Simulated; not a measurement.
# Rh3LaB, RPBE with spin-orbit coupling: a self-consistent calculation at fixed positions

Program: an electronic-structure code (development build), plane waves with its own PAW datasets. The cell is strained, with displaced atoms. It was generated, and needn't be a real material.

## Input

Lengths are in Å, energies in eV and positions fractional. Keys for the starting density, mixing and convergence are left out.

```yaml
crystal:
  lattice:
    - [4.308808, -0.009939, -0.000654]
    - [-0.009939, 4.312062, -0.007139]
    - [-0.000654, -0.007139, 4.307222]
  atoms:
    - { symbol: Rh, position: [0.998416, 0.501295, 0.50173], spin: 1, spin_axis: [1.0, -0.00231, -0.00015] }
    - { symbol: Rh, position: [0.509683, 0.009516, 0.503942], spin: 1, spin_axis: [1.0, -0.00231, -0.00015] }
    - { symbol: Rh, position: [0.495108, 0.501765, 0.999508], spin: 1, spin_axis: [1.0, -0.00231, -0.00015] }
    - { symbol: La, position: [0.007817, 0.006464, 0.994507] }
    - { symbol: B, position: [0.493237, 0.49397, 0.508093] }
kpoints:
  mp_grid: { grid: [4, 4, 4], shift: [0.0, 0.0, 0.0] }
magnetization:
  noncollinear: true
  spin_orbit: true
scf:
  occupations: { method: gaussian, width: 0.045 }
hamiltonian:
  pseudopotentials: { kind: paw_fr }
  xc: rpbe
basis:
  ecutwfc: 420
```

## Result

- Free energy: -25662.0017 eV per cell, -5132.4003 eV per atom (its zero depends on the PAW datasets)
- Energy extrapolated to zero smearing: -25661.9997 eV per cell
- Valence electrons: 65
- k-points at the start of the run: 64
- Spin: spinor wavefunctions, with every site's spin moment under 0.01 μB

Electrons near each atom are the smooth valence density's integral over a sphere (radii in Å: Rh 1.40, La 1.40, B 1.15). The spheres may overlap, only waves up to 11 Å⁻¹ are summed, and the values aren't ionic charges.

| Atom | Electrons |
|---|---|
| Rh 1 | 16.35 |
| Rh 2 | 16.36 |
| Rh 3 | 16.35 |
| La 4 | 8.35 |
| B 5 | 3.17 |

Long-wave Fourier components of the smooth valence density, as its integral over the cell times exp(-iG·r), in electrons:

| h k l | d, Å | Re | Im |
|---|---|---|---|
| 0 1 0 | 4.312 | -8.99 | -0.90 |
| 1 0 0 | 4.309 | -8.93 | 0.13 |
| 0 0 1 | 4.307 | -8.95 | 0.86 |
| 1 -1 0 | 3.055 | -5.40 | 0.23 |
| 0 1 -1 | 3.052 | -5.40 | 0.39 |
| 1 0 -1 | 3.047 | -5.41 | -1.13 |
| 1 0 1 | 3.046 | -5.43 | -1.36 |
| 0 1 1 | 3.042 | -5.35 | 0.76 |
| 1 1 0 | 3.041 | -5.34 | 1.26 |
| 1 -1 1 | 2.494 | 28.6 | 0.37 |
| 1 -1 -1 | 2.489 | 28.5 | 0.65 |
| 1 1 -1 | 2.487 | 28.4 | -1.07 |
| 1 1 1 | 2.481 | 28.3 | -1.35 |
| 0 2 0 | 2.156 | 24.7 | -1.28 |

This state isn't known to be the ground state.
